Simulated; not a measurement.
# Na4MgSn2, PBE: a self-consistent calculation at fixed positions

Program: an electronic-structure code (development build), plane waves with its own PAW datasets. The cell is a crystal's, with a point defect. It was generated, and needn't be a real material.

## Input

Lengths are in Å, energies in eV and positions fractional. Keys for the starting density, mixing and convergence are left out.

```yaml
crystal:
  lattice:
    - [5.206709, 0.022469, 0.001144]
    - [-2.583896, 4.485036, -0.007962]
    - [0.002288, -0.017063, 10.209238]
  atoms:
    - { symbol: Na, position: [0.371978, 0.669597, 0.59003] }
    - { symbol: Na, position: [0.630982, 0.321655, 0.100238] }
    - { symbol: Na, position: [0.222942, 0.599312, 0.934066] }
    - { symbol: Na, position: [0.718685, 0.337001, 0.428817] }
    - { symbol: Mg, position: [0.030005, 0.022751, 0.217732] }
    - { symbol: Sn, position: [0.338008, 0.655676, 0.262678] }
    - { symbol: Sn, position: [0.696049, 0.351236, 0.73703] }
kpoints:
  mp_grid: { grid: [4, 4, 2], shift: [0.5, 0.0, 0.5] }
magnetization:
  spin_polarized: false
scf:
  occupations: { method: fermi_dirac }
  lower_state_search: "off"
hamiltonian:
  pseudopotentials: { kind: paw }
  xc: pbe
basis:
  ecutwfc: 420
```

## Result

- Free energy: -19917.9747 eV per cell, -2845.4250 eV per atom (its zero depends on the PAW datasets)
- Energy extrapolated to zero smearing: -19917.9151 eV per cell
- Valence electrons: 74
- k-points at the start of the run: 16
- Spin: not polarised

Electrons near each atom are the smooth valence density's integral over a sphere (radii in Å: Na 1.40, Mg 1.40, Sn 1.40). The spheres may overlap, only waves up to 11 Å⁻¹ are summed, and the values aren't ionic charges.

| Atom | Electrons |
|---|---|
| Na 1 | 8.24 |
| Na 2 | 8.27 |
| Na 3 | 8.22 |
| Na 4 | 8.26 |
| Mg 5 | 8.80 |
| Sn 6 | 12.25 |
| Sn 7 | 12.09 |

Long-wave Fourier components of the smooth valence density, as its integral over the cell times exp(-iG·r), in electrons:

| h k l | d, Å | Re | Im |
|---|---|---|---|
| 0 0 1 | 10.209 | -0.41 | -10.1 |
| 0 0 2 | 5.105 | -14.4 | -6.05 |
| 1 0 0 | 4.523 | -11.8 | -0.51 |
| 0 1 0 | 4.496 | -21.3 | -3.09 |
| 1 -1 0 | 4.489 | -18.2 | 0.95 |
| 1 0 -1 | 4.137 | 12.7 | -0.41 |
| 1 0 1 | 4.133 | -2.74 | -8.99 |
| 0 1 -1 | 4.120 | -2.82 | 7.36 |
| 1 -1 1 | 4.112 | 7.46 | -11.0 |
| 0 1 1 | 4.110 | 4.64 | -10.2 |
| 1 -1 -1 | 4.106 | -3.18 | 6.19 |
| 0 0 3 | 3.403 | -0.70 | 6.48 |
| 1 0 -2 | 3.387 | -4.76 | -5.94 |
| 1 0 2 | 3.383 | -0.69 | 5.20 |

This state isn't known to be the ground state.
